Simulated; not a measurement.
# K3Ag3As2, PBE with spin-orbit coupling: a self-consistent calculation at fixed positions

Program: an electronic-structure code (development build), plane waves with its own PAW datasets. The cell matches entry 7209371 of the Crystallography Open Database, at 1.009 times its volume per atom.

## Input

Lengths are in Å, energies in eV and positions fractional. Keys for the starting density, mixing and convergence are left out.

```yaml
crystal:
  lattice:
    - [3.0036777, 1.73417006, 7.1372898]
    - [-3.0036777, 1.73417006, 7.1372898]
    - [0.0, -3.46835014, 7.1372898]
  atoms:
    - { symbol: K, position: [0.5, 0.5, 0.5] }
    - { symbol: Ag, position: [0.5, 0.5, 0.0] }
    - { symbol: Ag, position: [0.0, 0.5, 0.5] }
    - { symbol: Ag, position: [0.5, 0.0, 0.5] }
    - { symbol: K, position: [0.0926, 0.0926, 0.0926] }
    - { symbol: K, position: [0.9074, 0.9074, 0.9074] }
    - { symbol: As, position: [0.7544, 0.7544, 0.7544] }
    - { symbol: As, position: [0.2456, 0.2456, 0.2456] }
kpoints:
  mp_grid: { grid: [4, 4, 4], shift: [0.5, 0.5, 0.5] }
magnetization:
  noncollinear: true
  spin_orbit: true
scf:
  occupations: { method: fermi_dirac, width: 0.0143 }
hamiltonian:
  pseudopotentials: { kind: paw_fr }
  xc: pbe
basis:
  ecutwfc: 420
```

## Result

- Free energy: -37107.6208 eV per cell, -4638.4526 eV per atom (its zero depends on the PAW datasets)
- Energy extrapolated to zero smearing: -37107.6208 eV per cell
- Valence electrons: 114
- k-points at the start of the run: 10
- Spin: spinor wavefunctions, with every site's spin moment under 0.01 μB

Electrons near each atom are the smooth valence density's integral over a sphere (radii in Å: K 1.40, Ag 1.40, As 1.40). The spheres may overlap, only waves up to 11 Å⁻¹ are summed, and the values aren't ionic charges.

| Atom | Electrons |
|---|---|
| K 1 | 7.80 |
| Ag 2 | 18.11 |
| Ag 3 | 18.11 |
| Ag 4 | 18.11 |
| K 5 | 7.84 |
| K 6 | 7.84 |
| As 7 | 14.10 |
| As 8 | 14.10 |

Long-wave Fourier components of the smooth valence density, as its integral over the cell times exp(-iG·r), in electrons:

| h k l | d, Å | Re | Im |
|---|---|---|---|
| 1 1 1 | 7.137 | 39.8 | 0.00 |
| 0 0 1 | 5.055 | -10.8 | 0.00 |
| 0 1 0 | 5.055 | -10.8 | 0.00 |
| 1 0 0 | 5.055 | -10.8 | 0.00 |
| 0 1 1 | 4.679 | -29.1 | 0.00 |
| 1 0 1 | 4.679 | -29.1 | 0.00 |
| 1 1 0 | 4.679 | -29.1 | 0.00 |
| 1 1 2 | 3.731 | 6.10 | 0.00 |
| 1 2 1 | 3.731 | 6.10 | 0.00 |
| 2 1 1 | 3.731 | 6.10 | 0.00 |
| 2 2 2 | 3.569 | 14.9 | 0.00 |
| 1 2 2 | 3.306 | -26.5 | 0.00 |
| 2 1 2 | 3.306 | -26.5 | 0.00 |
| 2 2 1 | 3.306 | -26.5 | 0.00 |

This state isn't known to be the ground state.
